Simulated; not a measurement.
# La2GeErO6, a composed functional: a self-consistent calculation at fixed positions

Program: an electronic-structure code (development build), plane waves with its own PAW datasets. The cell is a known structure type with other elements put in, at an estimated volume. It was generated, and needn't be a real material.

## Input

Lengths are in Å, energies in eV and positions fractional. Keys for the starting density, mixing and convergence are left out.

```yaml
crystal:
  lattice:
    - [2.84082979, 1.64015248, 4.57951515]
    - [-2.84082979, 1.64015248, 4.57951515]
    - [0.0, -3.28030395, 4.57951515]
  atoms:
    - { symbol: La, position: [0.752, 0.752, 0.752] }
    - { symbol: Ge, position: [0.503, 0.503, 0.503] }
    - { symbol: Er, position: [0.0, 0.0, 0.0] }
    - { symbol: O, position: [0.69, 0.255, 0.789] }
    - { symbol: O, position: [0.789, 0.69, 0.255] }
    - { symbol: O, position: [0.255, 0.789, 0.69] }
    - { symbol: O, position: [0.208, 0.324, 0.735] }
    - { symbol: O, position: [0.735, 0.208, 0.324] }
    - { symbol: O, position: [0.324, 0.735, 0.208] }
    - { symbol: La, position: [0.248, 0.248, 0.248] }
kpoints:
  mp_grid: { grid: [4, 4, 4], shift: [0.0, 0.0, 0.0] }
magnetization:
  spin_polarized: false
scf:
  occupations: { method: gaussian, width: 0.2399 }
hamiltonian:
  pseudopotentials: { kind: paw }
  xc: { exchange: r2scan, correlation: pbesol }
basis:
  ecutwfc: 500
```

## Result

- Free energy: -32400.3306 eV per cell, -3240.0331 eV per atom (its zero depends on the PAW datasets)
- Energy extrapolated to zero smearing: -32400.1362 eV per cell
- Valence electrons: 94
- k-points at the start of the run: 36 (the crystal's symmetry wasn't imposed)
- Spin: not polarised

Electrons near each atom are the smooth valence density's integral over a sphere (radii in Å: La 1.40, Ge 1.40, Er 1.40, O 0.95). The spheres may overlap, only waves up to 11 Å⁻¹ are summed, and the values aren't ionic charges.

| Atom | Electrons |
|---|---|
| La 1 | 8.11 |
| Ge 2 | 14.28 |
| Er 3 | 20.72 |
| O 4 | 5.81 |
| O 5 | 5.81 |
| O 6 | 5.81 |
| O 7 | 5.80 |
| O 8 | 5.80 |
| O 9 | 5.80 |
| La 10 | 8.08 |

Long-wave Fourier components of the smooth valence density, as its integral over the cell times exp(-iG·r), in electrons:

| h k l | d, Å | Re | Im |
|---|---|---|---|
| 1 0 0 | 4.632 | 4.39 | 0.41 |
| 0 1 0 | 4.632 | 4.38 | 0.41 |
| 0 0 1 | 4.632 | 4.39 | 0.41 |
| 1 1 1 | 4.580 | 2.70 | 0.61 |
| 1 0 1 | 4.000 | 25.5 | 0.23 |
| 0 1 1 | 4.000 | 25.5 | 0.23 |
| 1 1 0 | 4.000 | 25.5 | 0.23 |
| 1 -1 0 | 2.841 | 21.0 | 0.77 |
| 1 0 -1 | 2.841 | 21.0 | -0.77 |
| 0 1 -1 | 2.841 | 21.0 | 0.77 |
| 1 2 1 | 2.816 | 22.8 | -0.15 |
| 2 1 1 | 2.816 | 22.8 | -0.15 |
| 1 1 2 | 2.816 | 22.8 | -0.15 |
| 1 -1 1 | 2.422 | 5.19 | -0.50 |

This state isn't known to be the ground state.
